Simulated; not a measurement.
# Sc2Te2, a composed functional: a self-consistent calculation at fixed positions

Program: an electronic-structure code (development build), plane waves with its own PAW datasets. The cell is a known structure type with other elements put in, at an estimated volume, with no exact symmetry. It was generated, and needn't be a real material.

## Input

Lengths are in Å, energies in eV and positions fractional. Keys for the starting density, mixing and convergence are left out.

```yaml
crystal:
  lattice:
    - [4.04229546, -0.01615487, 0.02225395]
    - [-2.03513843, 3.56095109, -0.00571832]
    - [0.03309358, 0.0092872, 6.06153488]
  atoms:
    - { symbol: Sc, position: [0.989941, 0.001381, 0.992707] }
    - { symbol: Sc, position: [0.951257, 0.981537, 0.501313] }
    - { symbol: Te, position: [0.301825, 0.641201, 0.245841] }
    - { symbol: Te, position: [0.64491, 0.330707, 0.746619] }
kpoints:
  mp_grid: { grid: [3, 3, 2], shift: [0, 0, 0] }
magnetization:
  spin_polarized: false
scf:
  occupations: { method: fermi_dirac }
hamiltonian:
  pseudopotentials: { kind: paw }
  xc: { exchange: pbe, correlation: pbe, exx: { coeff: 0.303 } }
basis:
  ecutwfc: 420
```

## Result

The hybrid ran on the mesh above. Its free energy and density were then corrected to a 5×5×3 mesh, by adding the change that a PBE run showed between the two meshes.

- Free energy: -18245.4418 eV per cell, -4561.3605 eV per atom (its zero depends on the PAW datasets)
- Valence electrons: 54
- k-points at the start of the run: 10
- Spin: not polarised

Electrons near each atom are the smooth valence density's integral over a sphere (radii in Å: Sc 1.40, Te 1.40). The spheres may overlap, only waves up to 11 Å⁻¹ are summed, and the values aren't ionic charges.

| Atom | Electrons |
|---|---|
| Sc 1 | 9.78 |
| Sc 2 | 9.77 |
| Te 3 | 14.43 |
| Te 4 | 14.46 |

Long-wave Fourier components of the smooth valence density, as its integral over the cell times exp(-iG·r), in electrons:

| h k l | d, Å | Re | Im |
|---|---|---|---|
| 0 0 1 | 6.061 | 0.06 | 0.51 |
| 0 1 0 | 3.553 | 2.37 | -0.28 |
| 1 -1 0 | 3.525 | 4.33 | 1.11 |
| 1 0 0 | 3.501 | 4.04 | 0.96 |
| 0 1 1 | 3.069 | 15.8 | 1.33 |
| 0 1 -1 | 3.061 | -15.8 | -2.20 |
| 1 -1 1 | 3.058 | 16.9 | 1.34 |
| 1 0 1 | 3.046 | -16.2 | -4.38 |
| 1 -1 -1 | 3.037 | -16.7 | -2.05 |
| 0 0 2 | 3.031 | -6.57 | -0.44 |
| 1 0 -1 | 3.018 | 16.7 | 0.49 |
| 0 1 2 | 2.309 | 17.5 | 1.96 |
| 1 -1 2 | 2.307 | 16.1 | 2.45 |
| 1 0 2 | 2.304 | 15.8 | 3.48 |

This state isn't known to be the ground state.
